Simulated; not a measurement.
# Ba2Cu3O4Br2, PBE +U: a self-consistent calculation at fixed positions

Program: an electronic-structure code (development build), plane waves with its own PAW datasets. The cell is a known structure type with other elements put in, then strained and with its atoms displaced. It was generated, and needn't be a real material.

## Input

Lengths are in Å, energies in eV and positions fractional. Keys for the starting density, mixing and convergence are left out.

```yaml
crystal:
  lattice:
    - [-0.043122, 5.753266, 0.146595]
    - [5.636014, -0.043122, 0.048239]
    - [2.73608, 2.671622, -7.002106]
  atoms:
    - { symbol: Ba, position: [0.359773, 0.358036, 0.274395] }
    - { symbol: Ba, position: [0.645967, 0.63575, 0.717161] }
    - { symbol: Cu, position: [0.498609, 0.002863, 0.001906], spin: 1.0 }
    - { symbol: Cu, position: [0.003837, 0.497728, 0.996015], spin: 1.0 }
    - { symbol: Cu, position: [0.996128, 0.0049, 0.997402], spin: 1.0 }
    - { symbol: O, position: [0.256112, 0.254068, 0.998782] }
    - { symbol: O, position: [0.253293, 0.75078, 0.002339] }
    - { symbol: O, position: [0.743811, 0.746043, 0.005947] }
    - { symbol: O, position: [0.75047, 0.255753, 0.999711] }
    - { symbol: Br, position: [0.752887, 0.241328, 0.502403] }
    - { symbol: Br, position: [0.243302, 0.743782, 0.505681] }
kpoints:
  mp_grid: { grid: [4, 4, 3], shift: [0.5, 0.0, 0.0] }
magnetization:
  spin_polarized: true
scf:
  occupations: { method: fermi_dirac }
hamiltonian:
  pseudopotentials: { kind: paw }
  xc: pbe
  hubbard:
    projectors: all-electron-ortho-atomic
    sites: [{ species: Cu, l: d, u: 6.0, j: 0.48 }]
basis:
  ecutwfc: 420
```

## Result

- Free energy: -39613.3578 eV per cell, -3601.2143 eV per atom (its zero depends on the PAW datasets)
- Energy extrapolated to zero smearing: -39613.3463 eV per cell
- Valence electrons: 115
- k-points at the start of the run: 24
- Spin: collinear
- Total spin moment of the cell: about 0.9 μB

Electrons near each atom are the smooth valence density's integral over a sphere (radii in Å: Ba 1.40, Cu 1.40, O 0.95, Br 1.40). The spheres may overlap, only waves up to 11 Å⁻¹ are summed, and the values aren't ionic charges. The spin moments are the program's own, from other spheres that don't overlap.

| Atom | Electrons | Spin moment, μB |
|---|---|---|
| Ba 1 | 7.36 | 0.00 |
| Ba 2 | 7.35 | 0.00 |
| Cu 3 | 18.70 | -0.52 |
| Cu 4 | 18.67 | 0.51 |
| Cu 5 | 18.61 | 0.59 |
| O 6 | 5.62 | 0.08 |
| O 7 | 5.60 | 0.08 |
| O 8 | 5.60 | 0.09 |
| O 9 | 5.63 | 0.09 |
| Br 10 | 6.15 | 0.00 |
| Br 11 | 6.14 | 0.00 |

Long-wave Fourier components of the smooth valence density, as its integral over the cell times exp(-iG·r), in electrons:

| h k l | d, Å | Re | Im |
|---|---|---|---|
| 0 0 1 | 7.092 | 61.9 | 0.51 |
| 1 0 0 | 5.425 | 8.47 | 0.01 |
| 0 1 0 | 5.269 | 8.10 | -1.23 |
| 1 0 1 | 5.233 | 7.71 | 0.69 |
| 0 1 1 | 5.205 | 8.29 | -1.80 |
| 1 -1 0 | 4.056 | -14.3 | 0.90 |
| 1 1 1 | 3.992 | -14.3 | 0.01 |
| 1 0 -1 | 3.747 | 23.2 | -1.37 |
| 0 1 -1 | 3.654 | 23.0 | -0.72 |
| 0 1 2 | 3.591 | 23.8 | -1.05 |
| 1 0 2 | 3.562 | 23.0 | 1.78 |
| 1 -1 -1 | 3.557 | -9.60 | 1.04 |
| 1 1 0 | 3.553 | -9.58 | 0.32 |
| 0 0 2 | 3.546 | 65.0 | -0.35 |

This state isn't known to be the ground state.
